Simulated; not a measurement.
# Se2Na4, a composed functional: a self-consistent calculation at fixed positions

Program: an electronic-structure code (development build), plane waves with its own PAW datasets. The cell is strained, with displaced atoms. It was generated, and needn't be a real material.

## Input

Lengths are in Å, energies in eV and positions fractional. Keys for the starting density, mixing and convergence are left out.

```yaml
crystal:
  lattice:
    - [-3.261238, -0.05405, 3.330209]
    - [3.333358, -0.032255, 3.40233]
    - [0.021795, 6.984285, -0.086304]
  atoms:
    - { symbol: Se, position: [0.02179, 0.01022, 0.992082] }
    - { symbol: Se, position: [0.500569, 0.493629, 0.483294] }
    - { symbol: Na, position: [0.02634, 0.532037, 0.243434] }
    - { symbol: Na, position: [0.484125, 0.038793, 0.768952] }
    - { symbol: Na, position: [0.023777, 0.489731, 0.761162] }
    - { symbol: Na, position: [0.517559, 0.974636, 0.277194] }
kpoints:
  mp_grid: { grid: [2, 2, 2], shift: [0, 0, 0] }
magnetization:
  spin_polarized: false
scf:
  occupations: { method: cold, width: 0.0345 }
hamiltonian:
  pseudopotentials: { kind: paw }
  xc: { exchange: pbe, correlation: pbe, exx: { coeff: 0.139 } }
basis:
  ecutwfc: 420
```

## Result

The hybrid ran on the mesh above. Its free energy and density were then corrected to a 4×4×3 mesh, by adding the change that a PBE run showed between the two meshes.

- Free energy: -16892.4234 eV per cell, -2815.4039 eV per atom (its zero depends on the PAW datasets)
- Valence electrons: 68
- k-points at the start of the run: 8
- Spin: not polarised

Electrons near each atom are the smooth valence density's integral over a sphere (radii in Å: Se 1.40, Na 1.40). The spheres may overlap, only waves up to 11 Å⁻¹ are summed, and the values aren't ionic charges.

| Atom | Electrons |
|---|---|
| Se 1 | 15.09 |
| Se 2 | 15.08 |
| Na 3 | 8.30 |
| Na 4 | 8.31 |
| Na 5 | 8.28 |
| Na 6 | 8.32 |

Long-wave Fourier components of the smooth valence density, as its integral over the cell times exp(-iG·r), in electrons:

| h k l | d, Å | Re | Im |
|---|---|---|---|
| 0 0 1 | 6.982 | 0.55 | -0.78 |
| 0 1 0 | 4.762 | -0.17 | -1.04 |
| 1 0 0 | 4.659 | -0.23 | -4.15 |
| 0 1 -1 | 3.958 | 19.6 | -2.51 |
| 1 0 -1 | 3.916 | 25.0 | -4.07 |
| 0 1 1 | 3.911 | 29.0 | 1.11 |
| 1 0 1 | 3.836 | 27.7 | -0.20 |
| 0 0 2 | 3.491 | -3.71 | 8.14 |
| 1 1 0 | 3.365 | -3.96 | 1.81 |
| 1 -1 0 | 3.297 | -3.62 | -0.61 |
| 1 1 -1 | 3.062 | -1.26 | -1.29 |
| 1 1 1 | 3.002 | 0.17 | -3.28 |
| 1 -1 -1 | 2.989 | -2.67 | -0.48 |
| 1 -1 1 | 2.973 | 1.96 | -1.15 |

This state isn't known to be the ground state.
